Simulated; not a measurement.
# Cs2I2S6, PBE: a self-consistent calculation at fixed positions

Program: an electronic-structure code (development build), plane waves with its own PAW datasets. The cell is a known structure type with other elements put in, then strained and with its atoms displaced. It was generated, and needn't be a real material.

## Input

Lengths are in Å, energies in eV and positions fractional. Keys for the starting density, mixing and convergence are left out.

```yaml
crystal:
  lattice:
    - [7.545719, 0.090938, 0.022659]
    - [-3.694105, 6.505611, -0.001928]
    - [0.018976, 0.009092, 6.307047]
  atoms:
    - { symbol: Cs, position: [0.360136, 0.703021, 0.714882] }
    - { symbol: Cs, position: [0.663576, 0.359793, 0.232884] }
    - { symbol: I, position: [0.015534, 0.997311, 0.97395] }
    - { symbol: I, position: [0.953663, 0.972784, 0.49091] }
    - { symbol: S, position: [0.150399, 0.873301, 0.238467] }
    - { symbol: S, position: [0.317701, 0.201291, 0.760367] }
    - { symbol: S, position: [0.160345, 0.303317, 0.255726] }
    - { symbol: S, position: [0.857573, 0.148944, 0.735084] }
    - { symbol: S, position: [0.687016, 0.829459, 0.255072] }
    - { symbol: S, position: [0.861645, 0.70651, 0.747596] }
kpoints:
  mp_grid: { grid: [3, 3, 3], shift: [0.0, 0.0, 0.5] }
magnetization:
  spin_polarized: false
scf:
  occupations: { method: gaussian, width: 0.013 }
  lower_state_search: "off"
hamiltonian:
  pseudopotentials: { kind: paw }
  xc: pbe
total_charge: 1
basis:
  ecutwfc: 420
```

## Result

- Free energy: -31782.3892 eV per cell, -3178.2389 eV per atom (its zero depends on the PAW datasets)
- Energy extrapolated to zero smearing: -31782.3889 eV per cell
- Valence electrons: 87
- k-points at the start of the run: 14
- Spin: not polarised

Electrons near each atom are the smooth valence density's integral over a sphere (radii in Å: Cs 1.40, I 1.40, S 1.32). The spheres may overlap, only waves up to 11 Å⁻¹ are summed, and the values aren't ionic charges.

| Atom | Electrons |
|---|---|
| Cs 1 | 6.66 |
| Cs 2 | 6.67 |
| I 3 | 15.16 |
| I 4 | 15.23 |
| S 5 | 5.33 |
| S 6 | 5.15 |
| S 7 | 5.11 |
| S 8 | 5.35 |
| S 9 | 5.29 |
| S 10 | 5.38 |

Long-wave Fourier components of the smooth valence density, as its integral over the cell times exp(-iG·r), in electrons:

| h k l | d, Å | Re | Im |
|---|---|---|---|
| 1 0 0 | 6.606 | 29.0 | 2.77 |
| 0 1 0 | 6.550 | 30.3 | 3.15 |
| 1 -1 0 | 6.470 | 33.8 | -0.38 |
| 0 0 1 | 6.307 | -1.12 | 1.34 |
| 1 0 1 | 4.577 | 3.86 | -3.13 |
| 0 1 1 | 4.549 | -2.93 | -0.95 |
| 1 0 -1 | 4.547 | -2.79 | -5.65 |
| 0 1 -1 | 4.537 | 3.03 | -5.68 |
| 1 -1 1 | 4.525 | -4.09 | -5.48 |
| 1 -1 -1 | 4.508 | 4.78 | -5.69 |
| 1 1 0 | 3.819 | 23.6 | 2.79 |
| 2 -1 0 | 3.772 | 24.5 | 1.33 |
| 1 -2 0 | 3.740 | 24.8 | 1.09 |
| 2 0 0 | 3.303 | 9.60 | 4.54 |

This state isn't known to be the ground state.
